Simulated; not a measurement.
# O4N4Fe4, PBE: a self-consistent calculation at fixed positions

Program: an electronic-structure code (development build), plane waves with its own PAW datasets. The cell is a known structure type with other elements put in, at an estimated volume. It was generated, and needn't be a real material.

## Input

Lengths are in Å, energies in eV and positions fractional. Keys for the starting density, mixing and convergence are left out.

```yaml
crystal:
  lattice:
    - [4.69371064, 0.0, 0.0]
    - [0.0, 4.75320838, 0.0]
    - [-0.87100924, 0.0, 4.82635311]
  atoms:
    - { symbol: O, position: [0.0636, 0.3244, 0.3476] }
    - { symbol: O, position: [0.9364, 0.8244, 0.1524] }
    - { symbol: O, position: [0.9364, 0.6756, 0.6524] }
    - { symbol: O, position: [0.0636, 0.1756, 0.8476] }
    - { symbol: "N", position: [0.4402, 0.7546, 0.4782] }
    - { symbol: "N", position: [0.5598, 0.2546, 0.0218] }
    - { symbol: "N", position: [0.5598, 0.2454, 0.5218] }
    - { symbol: "N", position: [0.4402, 0.7454, 0.9782] }
    - { symbol: Fe, position: [0.2911, 0.0472, 0.2151] }
    - { symbol: Fe, position: [0.7089, 0.5472, 0.2849] }
    - { symbol: Fe, position: [0.7089, 0.9528, 0.7849] }
    - { symbol: Fe, position: [0.2911, 0.4528, 0.7151] }
kpoints:
  mp_grid: { grid: [4, 4, 4], shift: [0.0, 0.0, 0.5] }
magnetization:
  spin_polarized: true
scf:
  occupations: { method: fermi_dirac, width: 0.0258 }
hamiltonian:
  pseudopotentials: { kind: paw }
  xc: pbe
basis:
  ecutwfc: 420
```

## Result

- Free energy: -21717.3120 eV per cell, -1809.7760 eV per atom (its zero depends on the PAW datasets)
- Energy extrapolated to zero smearing: -21717.3044 eV per cell
- Valence electrons: 108
- k-points at the start of the run: 24
- Spin: collinear
- Total spin moment of the cell: about 7.6 μB

Electrons near each atom are the smooth valence density's integral over a sphere (radii in Å: O 0.95, N 1.02, Fe 1.40). The spheres may overlap, only waves up to 11 Å⁻¹ are summed, and the values aren't ionic charges. The spin moments are the program's own, from other spheres that don't overlap.

| Atom | Electrons | Spin moment, μB |
|---|---|---|
| O 1 | 5.60 | 0.13 |
| O 2 | 5.60 | 0.13 |
| O 3 | 5.60 | 0.13 |
| O 4 | 5.60 | 0.13 |
| N 5 | 4.75 | -0.15 |
| N 6 | 4.75 | -0.15 |
| N 7 | 4.75 | -0.15 |
| N 8 | 4.75 | -0.15 |
| Fe 9 | 16.74 | 1.73 |
| Fe 10 | 16.74 | 1.73 |
| Fe 11 | 16.74 | 1.73 |
| Fe 12 | 16.74 | 1.73 |

Long-wave Fourier components of the smooth valence density, as its integral over the cell times exp(-iG·r), in electrons:

| h k l | d, Å | Re | Im |
|---|---|---|---|
| 1 0 0 | 4.619 | -9.92 | 0.00 |
| 0 1 1 | 3.387 | 14.4 | 0.00 |
| 0 1 -1 | 3.387 | 14.4 | 0.00 |
| 1 1 0 | 3.313 | -14.6 | 0.00 |
| 1 -1 0 | 3.313 | 14.6 | 0.00 |
| 1 1 -1 | 2.909 | 39.5 | 0.00 |
| 1 -1 -1 | 2.909 | 39.5 | 0.00 |
| 1 1 1 | 2.582 | -32.9 | 0.00 |
| 1 -1 1 | 2.582 | -32.9 | 0.00 |
| 0 0 2 | 2.413 | -30.2 | 0.00 |
| 0 2 0 | 2.377 | 13.0 | 0.00 |
| 1 0 -2 | 2.314 | 4.71 | 0.00 |
| 2 0 0 | 2.309 | -15.5 | 0.00 |
| 0 1 2 | 2.152 | 4.09 | 0.00 |

This state isn't known to be the ground state.
